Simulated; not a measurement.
# HCs2Ge6, r2SCAN: a self-consistent calculation at fixed positions

Program: an electronic-structure code (development build), plane waves with its own PAW datasets. The cell is a known structure type with other elements put in, then strained and with its atoms displaced. It was generated, and needn't be a real material.

## Input

Lengths are in Å, energies in eV and positions fractional. Keys for the starting density, mixing and convergence are left out.

```yaml
crystal:
  lattice:
    - [-0.003029, 4.684555, 4.722288]
    - [4.716304, 0.034834, 4.684425]
    - [4.744053, 4.674442, 0.007085]
  atoms:
    - { symbol: H, position: [0.982005, 0.022822, 0.012212] }
    - { symbol: Cs, position: [0.247667, 0.233929, 0.264361] }
    - { symbol: Cs, position: [0.758943, 0.765234, 0.760818] }
    - { symbol: Ge, position: [0.233501, 0.76106, 0.7666] }
    - { symbol: Ge, position: [0.813387, 0.246036, 0.749683] }
    - { symbol: Ge, position: [0.742557, 0.222653, 0.244411] }
    - { symbol: Ge, position: [0.205453, 0.786436, 0.243582] }
    - { symbol: Ge, position: [0.746449, 0.776319, 0.244147] }
    - { symbol: Ge, position: [0.223188, 0.216764, 0.798469] }
kpoints:
  mp_grid: { grid: [4, 4, 4], shift: [0.5, 0.0, 0.0] }
magnetization:
  spin_polarized: false
scf:
  occupations: { method: fermi_dirac }
  lower_state_search: "off"
hamiltonian:
  pseudopotentials: { kind: paw }
  xc: r2scan
basis:
  ecutwfc: 500
```

## Result

- Free energy: -37198.7161 eV per cell, -4133.1907 eV per atom (its zero depends on the PAW datasets)
- Energy extrapolated to zero smearing: -37198.6493 eV per cell
- Valence electrons: 103
- k-points at the start of the run: 32
- Spin: not polarised

Electrons near each atom are the smooth valence density's integral over a sphere (radii in Å: H 0.66, Cs 1.40, Ge 1.40). The spheres may overlap, only waves up to 11 Å⁻¹ are summed, and the values aren't ionic charges.

| Atom | Electrons |
|---|---|
| H 1 | 0.59 |
| Cs 2 | 6.84 |
| Cs 3 | 6.81 |
| Ge 4 | 12.59 |
| Ge 5 | 12.71 |
| Ge 6 | 12.65 |
| Ge 7 | 12.64 |
| Ge 8 | 12.59 |
| Ge 9 | 12.69 |

Long-wave Fourier components of the smooth valence density, as its integral over the cell times exp(-iG·r), in electrons:

| h k l | d, Å | Re | Im |
|---|---|---|---|
| 1 0 0 | 5.444 | 11.9 | -0.17 |
| 1 1 1 | 5.439 | 11.0 | -0.40 |
| 0 0 1 | 5.428 | 7.01 | -0.65 |
| 0 1 0 | 5.386 | 12.6 | -0.19 |
| 0 1 1 | 4.732 | 13.3 | -4.23 |
| 1 1 0 | 4.700 | 13.1 | -3.22 |
| 1 0 1 | 4.662 | 14.6 | 2.01 |
| 1 0 -1 | 3.345 | -12.3 | -7.75 |
| 1 1 2 | 3.330 | -11.6 | -3.22 |
| 2 1 1 | 3.326 | -9.21 | 4.35 |
| 1 2 1 | 3.324 | -11.6 | -8.59 |
| 1 -1 0 | 3.312 | -10.3 | 0.24 |
| 0 1 -1 | 3.294 | -10.8 | 1.78 |
| 0 1 2 | 2.854 | -3.59 | -0.53 |

This state isn't known to be the ground state.
